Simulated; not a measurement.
# In3Rh3Dy3, a composed functional +U: a self-consistent calculation at fixed positions

Program: an electronic-structure code (development build), plane waves with its own PAW datasets. The cell matches entry 1524355 of the Crystallography Open Database, at 0.979 times its volume per atom.

## Input

Lengths are in Å, energies in eV and positions fractional. Keys for the starting density, mixing and convergence are left out.

```yaml
crystal:
  lattice:
    - [7.417764, 0.0, 0.0]
    - [-3.708882, 6.423973, 0.0]
    - [0.0, 0.0, 3.853861]
  atoms:
    - { symbol: In, position: [0.245, 0.0, 0.0] }
    - { symbol: In, position: [0.755, 0.755, 0.0] }
    - { symbol: In, position: [0.0, 0.245, 0.0] }
    - { symbol: Rh, position: [0.0, 0.0, 0.5] }
    - { symbol: Rh, position: [0.3333, 0.6667, 0.0] }
    - { symbol: Rh, position: [0.6667, 0.3333, 0.0] }
    - { symbol: Dy, position: [0.585, 0.0, 0.5] }
    - { symbol: Dy, position: [0.415, 0.415, 0.5] }
    - { symbol: Dy, position: [0.0, 0.585, 0.5] }
kpoints:
  mp_grid: { grid: [3, 3, 5], shift: [0.0, 0.0, 0.5] }
magnetization:
  spin_polarized: false
scf:
  occupations: { method: fermi_dirac }
hamiltonian:
  pseudopotentials: { kind: paw }
  xc: { exchange: r2scan, correlation: pbe }
  hubbard:
    projectors: all-electron-ortho-atomic
    sites: [{ species: In, l: d, u_eff: 7.15 }]
basis:
  ecutwfc: 500
```

## Result

- Free energy: -67920.6790 eV per cell, -7546.7421 eV per atom (its zero depends on the PAW datasets)
- Energy extrapolated to zero smearing: -67920.2330 eV per cell
- Valence electrons: 150
- k-points at the start of the run: 23 (the crystal's symmetry wasn't imposed)
- Spin: not polarised

Electrons near each atom are the smooth valence density's integral over a sphere (radii in Å: In 1.40, Rh 1.40, Dy 1.40). The spheres may overlap, only waves up to 11 Å⁻¹ are summed, and the values aren't ionic charges.

| Atom | Electrons |
|---|---|
| In 1 | 11.69 |
| In 2 | 11.69 |
| In 3 | 11.69 |
| Rh 4 | 16.56 |
| Rh 5 | 16.35 |
| Rh 6 | 16.35 |
| Dy 7 | 17.87 |
| Dy 8 | 17.87 |
| Dy 9 | 17.87 |

Eigenvalues of the Hubbard occupation matrices (for one spin):

- In 1 4d: 1.00 1.00 1.00 1.00 1.00
- In 2 4d: 1.00 1.00 1.00 1.00 1.00
- In 3 4d: 1.00 1.00 1.00 1.00 1.00

Long-wave Fourier components of the smooth valence density, as its integral over the cell times exp(-iG·r), in electrons:

| h k l | d, Å | Re | Im |
|---|---|---|---|
| 0 1 0 | 6.424 | -0.71 | 0.00 |
| 1 0 0 | 6.424 | -0.71 | 0.00 |
| 1 -1 0 | 6.424 | -0.73 | 0.00 |
| 0 0 1 | 3.854 | -3.76 | 0.00 |
| 1 1 0 | 3.709 | 11.4 | 9.97 |
| 1 -2 0 | 3.709 | 11.5 | 9.96 |
| 2 -1 0 | 3.709 | 11.5 | -9.97 |
| 0 1 1 | 3.305 | -4.93 | 0.00 |
| 0 1 -1 | 3.305 | -4.93 | 0.00 |
| 1 0 1 | 3.305 | -4.93 | 0.00 |
| 1 0 -1 | 3.305 | -4.93 | 0.00 |
| 1 -1 1 | 3.305 | -4.94 | 0.00 |
| 1 -1 -1 | 3.305 | -4.94 | 0.00 |
| 0 2 0 | 3.212 | 17.9 | -0.01 |

This state isn't known to be the ground state.
